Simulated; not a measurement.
# Be2CS4Nb2Na2, LDA: a self-consistent calculation at fixed positions

Program: an electronic-structure code (development build), plane waves with its own PAW datasets. The cell is a stack of two films. It was generated, and needn't be a real material.

## Input

Lengths are in Å, energies in eV and positions fractional. Keys for the starting density, mixing and convergence are left out.

```yaml
crystal:
  lattice:
    - [3.212419, -0.004186, -0.04593]
    - [1.602583, 2.76875, -0.02734]
    - [-0.271148, -0.029826, 18.641538]
  atoms:
    - { symbol: Be, position: [0.857957, 0.072552, 0.052996] }
    - { symbol: Be, position: [0.548712, 0.717916, 0.116023] }
    - { symbol: C, position: [0.687027, 0.638239, 0.015571] }
    - { symbol: S, position: [0.442736, 0.627193, 0.601606] }
    - { symbol: S, position: [0.828393, 0.97216, 0.182939] }
    - { symbol: S, position: [0.408461, 0.734351, 0.790187] }
    - { symbol: S, position: [0.79735, 0.971919, 0.364017] }
    - { symbol: Nb, position: [0.049363, 0.337226, 0.700334] }
    - { symbol: Nb, position: [0.162563, 0.302879, 0.282658] }
    - { symbol: Na, position: [0.169157, 0.319451, 0.493867] }
    - { symbol: Na, position: [0.183368, 0.332511, 0.91677] }
kpoints:
  mp_grid: { grid: [6, 6, 1], shift: [0.5, 0.5, 0.0] }
magnetization:
  spin_polarized: false
scf:
  occupations: { method: fermi_dirac, width: 0.0169 }
  lower_state_search: "off"
hamiltonian:
  pseudopotentials: { kind: paw }
  xc: lda
basis:
  ecutwfc: 420
```

## Result

- Free energy: -15721.2767 eV per cell, -1429.2070 eV per atom (its zero depends on the PAW datasets)
- Energy extrapolated to zero smearing: -15721.2738 eV per cell
- Valence electrons: 76
- k-points at the start of the run: 18
- Spin: not polarised

Electrons near each atom are the smooth valence density's integral over a sphere (radii in Å: Be 1.31, C 1.06, S 1.32, Nb 1.40, Na 1.40). The spheres may overlap, only waves up to 11 Å⁻¹ are summed, and the values aren't ionic charges.

| Atom | Electrons |
|---|---|
| Be 1 | 2.55 |
| Be 2 | 2.52 |
| C 3 | 3.61 |
| S 4 | 5.42 |
| S 5 | 5.64 |
| S 6 | 5.48 |
| S 7 | 5.62 |
| Nb 8 | 11.45 |
| Nb 9 | 11.64 |
| Na 10 | 8.39 |
| Na 11 | 8.38 |

Long-wave Fourier components of the smooth valence density, as its integral over the cell times exp(-iG·r), in electrons:

| h k l | d, Å | Re | Im |
|---|---|---|---|
| 0 0 1 | 18.636 | -5.17 | 0.87 |
| 0 0 2 | 9.318 | -10.2 | 1.01 |
| 0 0 3 | 6.212 | 8.35 | 6.00 |
| 0 0 4 | 4.659 | 9.74 | 4.07 |
| 0 0 5 | 3.727 | -15.4 | 2.15 |
| 0 0 6 | 3.106 | 2.20 | 0.55 |
| 1 0 0 | 2.782 | 11.5 | -13.9 |
| 1 1 0 | 2.775 | -19.8 | -5.68 |
| 0 1 0 | 2.771 | -9.61 | -16.0 |
| 1 0 -1 | 2.761 | -7.85 | 5.05 |
| 1 1 -1 | 2.756 | -5.98 | -0.11 |
| 0 1 -1 | 2.742 | 1.03 | 11.9 |
| 1 0 1 | 2.742 | 1.83 | 3.72 |
| 0 1 1 | 2.739 | 0.66 | -2.54 |

This state isn't known to be the ground state.
